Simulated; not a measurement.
# GaSb, a composed functional: a self-consistent calculation at fixed positions

Program: an electronic-structure code (development build), plane waves with its own PAW datasets. The cell is a known structure type with other elements put in, at an estimated volume. It was generated, and needn't be a real material.

## Input

Lengths are in Å, energies in eV and positions fractional. Keys for the starting density, mixing and convergence are left out.

```yaml
crystal:
  lattice:
    - [0.0, 3.11022, 3.11022]
    - [3.11022, 0.0, 3.11022]
    - [3.11022, 3.11022, 0.0]
  atoms:
    - { symbol: Ga, position: [0.75, 0.75, 0.75] }
    - { symbol: Sb, position: [0.0, 0.0, 0.0] }
kpoints:
  mp_grid: { grid: [5, 5, 5], shift: [0.0, 0.0, 0.0] }
magnetization:
  spin_polarized: false
scf:
  occupations: { method: fermi_dirac }
  lower_state_search: "off"
hamiltonian:
  pseudopotentials: { kind: paw }
  xc: { exchange: r2scan, correlation: pbe }
basis:
  ecutwfc: 500
```

## Result

- Free energy: -10288.8227 eV per cell, -5144.4114 eV per atom (its zero depends on the PAW datasets)
- Energy extrapolated to zero smearing: -10288.8223 eV per cell
- Valence electrons: 28
- k-points at the start of the run: 10
- Spin: not polarised

Electrons near each atom are the smooth valence density's integral over a sphere (radii in Å: Ga 1.40, Sb 1.40). The spheres may overlap, only waves up to 11 Å⁻¹ are summed, and the values aren't ionic charges.

| Atom | Electrons |
|---|---|
| Ga 1 | 11.98 |
| Sb 2 | 13.12 |

Long-wave Fourier components of the smooth valence density, as its integral over the cell times exp(-iG·r), in electrons:

| h k l | d, Å | Re | Im |
|---|---|---|---|
| 0 0 1 | 3.591 | 10.2 | 9.92 |
| 0 1 0 | 3.591 | 10.2 | 9.92 |
| 1 0 0 | 3.591 | 10.2 | 9.92 |
| 1 1 1 | 3.591 | 10.2 | -9.92 |
| 0 1 1 | 3.110 | -0.08 | 0.00 |
| 1 0 1 | 3.110 | -0.08 | 0.00 |
| 1 1 0 | 3.110 | -0.08 | 0.00 |
| 0 1 -1 | 2.199 | 13.9 | 0.00 |
| 1 0 -1 | 2.199 | 13.9 | 0.00 |
| 1 1 2 | 2.199 | 13.9 | 0.00 |
| 1 2 1 | 2.199 | 13.9 | 0.00 |
| 1 -1 0 | 2.199 | 13.9 | 0.00 |
| 2 1 1 | 2.199 | 13.9 | 0.00 |
| 0 1 2 | 1.875 | 5.33 | -6.53 |

This state isn't known to be the ground state.
